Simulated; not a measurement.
# RbAl, PBE: a self-consistent calculation at fixed positions

Program: an electronic-structure code (development build), plane waves with its own PAW datasets. The cell is a known structure type with other elements put in, at an estimated volume. It was generated, and needn't be a real material.

## Input

Lengths are in Å, energies in eV and positions fractional. Keys for the starting density, mixing and convergence are left out.

```yaml
crystal:
  lattice:
    - [3.839565, 0.0, 0.0]
    - [0.0, 3.839565, 0.0]
    - [0.0, 0.0, 3.839565]
  atoms:
    - { symbol: Rb, position: [0.5, 0.5, 0.5] }
    - { symbol: Al, position: [0.0, 0.0, 0.0] }
kpoints:
  mp_grid: { grid: [5, 5, 5], shift: [0.5, 0.5, 0.5] }
magnetization:
  spin_polarized: false
scf:
  occupations: { method: gaussian, width: 0.0479 }
  lower_state_search: "off"
hamiltonian:
  pseudopotentials: { kind: paw }
  xc: pbe
basis:
  ecutwfc: 420
```

## Result

- Free energy: -3803.0917 eV per cell, -1901.5458 eV per atom (its zero depends on the PAW datasets)
- Energy extrapolated to zero smearing: -3803.0908 eV per cell
- Valence electrons: 12
- k-points at the start of the run: 10
- Spin: not polarised

Electrons near each atom are the smooth valence density's integral over a sphere (radii in Å: Rb 1.40, Al 1.40). The spheres may overlap, only waves up to 11 Å⁻¹ are summed, and the values aren't ionic charges.

| Atom | Electrons |
|---|---|
| Rb 1 | 7.56 |
| Al 2 | 1.78 |

Long-wave Fourier components of the smooth valence density, as its integral over the cell times exp(-iG·r), in electrons:

| h k l | d, Å | Re | Im |
|---|---|---|---|
| 0 0 1 | 3.840 | -4.32 | 0.00 |
| 0 1 0 | 3.840 | -4.32 | 0.00 |
| 1 0 0 | 3.840 | -4.32 | 0.00 |
| 0 1 1 | 2.715 | 3.83 | 0.00 |
| 0 1 -1 | 2.715 | 3.83 | 0.00 |
| 1 0 1 | 2.715 | 3.83 | 0.00 |
| 1 0 -1 | 2.715 | 3.83 | 0.00 |
| 1 1 0 | 2.715 | 3.83 | 0.00 |
| 1 -1 0 | 2.715 | 3.83 | 0.00 |
| 1 1 1 | 2.217 | -2.51 | 0.00 |
| 1 1 -1 | 2.217 | -2.51 | 0.00 |
| 1 -1 1 | 2.217 | -2.51 | 0.00 |
| 1 -1 -1 | 2.217 | -2.51 | 0.00 |
| 0 0 2 | 1.920 | 1.52 | 0.00 |

This state isn't known to be the ground state.
